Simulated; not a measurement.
# B4O12V4, PBE +U: a self-consistent calculation at fixed positions

Program: an electronic-structure code (development build), plane waves with its own PAW datasets. The cell matches entry 2310095 of the Crystallography Open Database, at 1.027 times its volume per atom.

## Input

Lengths are in Å, energies in eV and positions fractional. Keys for the starting density, mixing and convergence are left out.

```yaml
crystal:
  lattice:
    - [2.30694605, -1.33191452, 9.63202694]
    - [-2.30694605, 1.33191452, 4.81601347]
    - [2.30694605, 3.99574356, 0.0]
  atoms:
    - { symbol: B, position: [0.25, 0.25, 0.0] }
    - { symbol: B, position: [0.75, 0.25, 0.5] }
    - { symbol: B, position: [0.25, 0.75, 0.5] }
    - { symbol: B, position: [0.75, 0.75, 0.0] }
    - { symbol: O, position: [0.25, 0.25, 0.7] }
    - { symbol: O, position: [0.75, 0.25, 0.2] }
    - { symbol: O, position: [0.4, 0.95, 0.15] }
    - { symbol: O, position: [0.9, 0.95, 0.65] }
    - { symbol: O, position: [0.1, 0.55, 0.15] }
    - { symbol: O, position: [0.6, 0.55, 0.65] }
    - { symbol: O, position: [0.25, 0.75, 0.8] }
    - { symbol: O, position: [0.75, 0.75, 0.3] }
    - { symbol: O, position: [0.1, 0.05, 0.35] }
    - { symbol: O, position: [0.6, 0.05, 0.85] }
    - { symbol: O, position: [0.4, 0.45, 0.35] }
    - { symbol: O, position: [0.9, 0.45, 0.85] }
    - { symbol: V, position: [0.0, 0.0, 0.0] }
    - { symbol: V, position: [0.5, 0.0, 0.5] }
    - { symbol: V, position: [0.0, 0.5, 0.5] }
    - { symbol: V, position: [0.5, 0.5, 0.0] }
kpoints:
  mp_grid: { grid: [3, 5, 4], shift: [0.5, 0.5, 0.5] }
magnetization:
  spin_polarized: true
scf:
  occupations: { method: fermi_dirac }
hamiltonian:
  pseudopotentials: { kind: paw }
  xc: pbe
  hubbard:
    projectors: all-electron-ortho-atomic
    sites: [{ species: V, l: d, u: 2.39, j: 0.82 }]
total_charge: -2
basis:
  ecutwfc: 420
```

## Result

- Free energy: -19073.8785 eV per cell, -953.6939 eV per atom (its zero depends on the PAW datasets)
- Energy extrapolated to zero smearing: -19073.7862 eV per cell
- Valence electrons: 138
- k-points at the start of the run: 16
- Spin: collinear
- Total spin moment of the cell: about 10.0 μB

Electrons near each atom are the smooth valence density's integral over a sphere (radii in Å: B 1.15, O 0.95, V 1.40). The spheres may overlap, only waves up to 11 Å⁻¹ are summed, and the values aren't ionic charges. The spin moments are the program's own, from other spheres that don't overlap.

| Atom | Electrons | Spin moment, μB |
|---|---|---|
| B 1 | 5.30 | 0.01 |
| B 2 | 5.30 | 0.01 |
| B 3 | 5.30 | 0.01 |
| B 4 | 5.30 | 0.01 |
| O 5 | 5.97 | 0.00 |
| O 6 | 5.97 | 0.00 |
| O 7 | 5.97 | 0.00 |
| O 8 | 5.97 | 0.00 |
| O 9 | 5.97 | 0.00 |
| O 10 | 5.97 | 0.00 |
| O 11 | 5.97 | 0.00 |
| O 12 | 5.97 | 0.00 |
| O 13 | 5.97 | 0.00 |
| O 14 | 5.97 | 0.00 |
| O 15 | 5.97 | 0.00 |
| O 16 | 5.97 | 0.00 |
| V 17 | 12.89 | 1.86 |
| V 18 | 12.89 | 1.86 |
| V 19 | 12.89 | 1.86 |
| V 20 | 12.89 | 1.86 |

Long-wave Fourier components of the smooth valence density, as its integral over the cell times exp(-iG·r), in electrons:

| h k l | d, Å | Re | Im |
|---|---|---|---|
| 2 0 0 | 3.497 | 23.4 | 0.00 |
| 1 1 1 | 3.497 | 23.4 | 0.00 |
| 1 1 -1 | 3.497 | 23.4 | 0.00 |
| 2 2 0 | 2.679 | 41.1 | 0.00 |
| 3 1 1 | 2.679 | 41.1 | 0.00 |
| 3 1 -1 | 2.679 | 41.1 | 0.00 |
| 4 2 0 | 2.408 | -20.9 | 0.00 |
| 1 -1 1 | 2.307 | 8.83 | 0.00 |
| 1 -1 -1 | 2.307 | 8.83 | 0.00 |
| 0 0 2 | 2.307 | 8.83 | 0.00 |
| 3 0 1 | 2.081 | -32.2 | 0.00 |
| 3 0 -1 | 2.081 | 32.2 | 0.00 |
| 1 2 1 | 2.081 | -32.2 | 0.00 |
| 1 2 -1 | 2.081 | 32.2 | 0.00 |

This state isn't known to be the ground state.
